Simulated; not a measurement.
# Mg2Si2O6, a composed functional: a self-consistent calculation at fixed positions

Program: an electronic-structure code (development build), plane waves with its own PAW datasets. The cell is a known structure type with other elements put in, then strained and with its atoms displaced. It was generated, and needn't be a real material.

## Input

Lengths are in Å, energies in eV and positions fractional. Keys for the starting density, mixing and convergence are left out.

```yaml
crystal:
  lattice:
    - [2.460622, 4.306627, -0.009353]
    - [-2.485928, 4.321237, -0.013868]
    - [-2.473304, 1.43284, 4.576182]
  atoms:
    - { symbol: Mg, position: [0.356318, 0.284623, 0.073304] }
    - { symbol: Mg, position: [0.650606, 0.732647, 0.915699] }
    - { symbol: Si, position: [0.169703, 0.690534, 0.464876] }
    - { symbol: Si, position: [0.846503, 0.312341, 0.526582] }
    - { symbol: O, position: [0.554025, 0.244389, 0.718093] }
    - { symbol: O, position: [0.203412, 0.840512, 0.728078] }
    - { symbol: O, position: [0.954423, 0.490842, 0.732634] }
    - { symbol: O, position: [0.446806, 0.766146, 0.279613] }
    - { symbol: O, position: [0.784348, 0.154648, 0.267454] }
    - { symbol: O, position: [0.063739, 0.496384, 0.27256] }
kpoints:
  mp_grid: { grid: [3, 3, 2], shift: [0, 0, 0] }
magnetization:
  spin_polarized: false
scf:
  occupations: { method: fermi_dirac }
hamiltonian:
  pseudopotentials: { kind: paw }
  xc:
    exchange: pbe
    correlation: pbe
    exx: { coeff: 0.477, omega: 0.135 }
basis:
  ecutwfc: 420
```

## Result

The hybrid ran on the mesh above. Its free energy and density were then corrected to a 5×5×4 mesh, by adding the change that a PBE run showed between the two meshes.

- Free energy: -8536.7521 eV per cell, -853.6752 eV per atom (its zero depends on the PAW datasets)
- Valence electrons: 64
- k-points at the start of the run: 10
- Spin: not polarised

Electrons near each atom are the smooth valence density's integral over a sphere (radii in Å: Mg 1.40, Si 1.40, O 0.95). The spheres may overlap, only waves up to 11 Å⁻¹ are summed, and the values aren't ionic charges.

| Atom | Electrons |
|---|---|
| Mg 1 | 9.66 |
| Mg 2 | 9.46 |
| Si 3 | 5.00 |
| Si 4 | 4.83 |
| O 5 | 5.89 |
| O 6 | 5.86 |
| O 7 | 5.83 |
| O 8 | 5.89 |
| O 9 | 5.83 |
| O 10 | 5.84 |

Long-wave Fourier components of the smooth valence density, as the integral over the cell of the density times exp(-iG·r), in electrons:

| h k l | d, Å | Re | Im |
|---|---|---|---|
| 0 0 1 | 4.582 | 5.78 | 0.40 |
| 1 1 0 | 4.122 | -6.07 | 1.34 |
| 0 1 1 | 4.101 | -5.69 | -0.32 |
| 1 0 0 | 4.086 | -5.16 | -0.31 |
| 0 1 0 | 3.654 | -7.34 | -0.24 |
| 1 1 1 | 3.645 | -8.42 | 0.47 |
| 1 0 -1 | 3.635 | -5.92 | -0.20 |
| 1 1 -1 | 2.695 | -11.7 | 1.02 |
| 0 1 2 | 2.680 | -11.4 | -0.20 |
| 1 0 1 | 2.678 | -10.1 | 0.56 |
| 1 2 1 | 2.493 | 4.42 | -1.78 |
| 2 1 0 | 2.480 | 2.54 | -0.81 |
| 1 -1 -1 | 2.473 | 0.48 | -0.16 |
| 0 1 -1 | 2.321 | 3.27 | -0.04 |

This state isn't known to be the ground state.
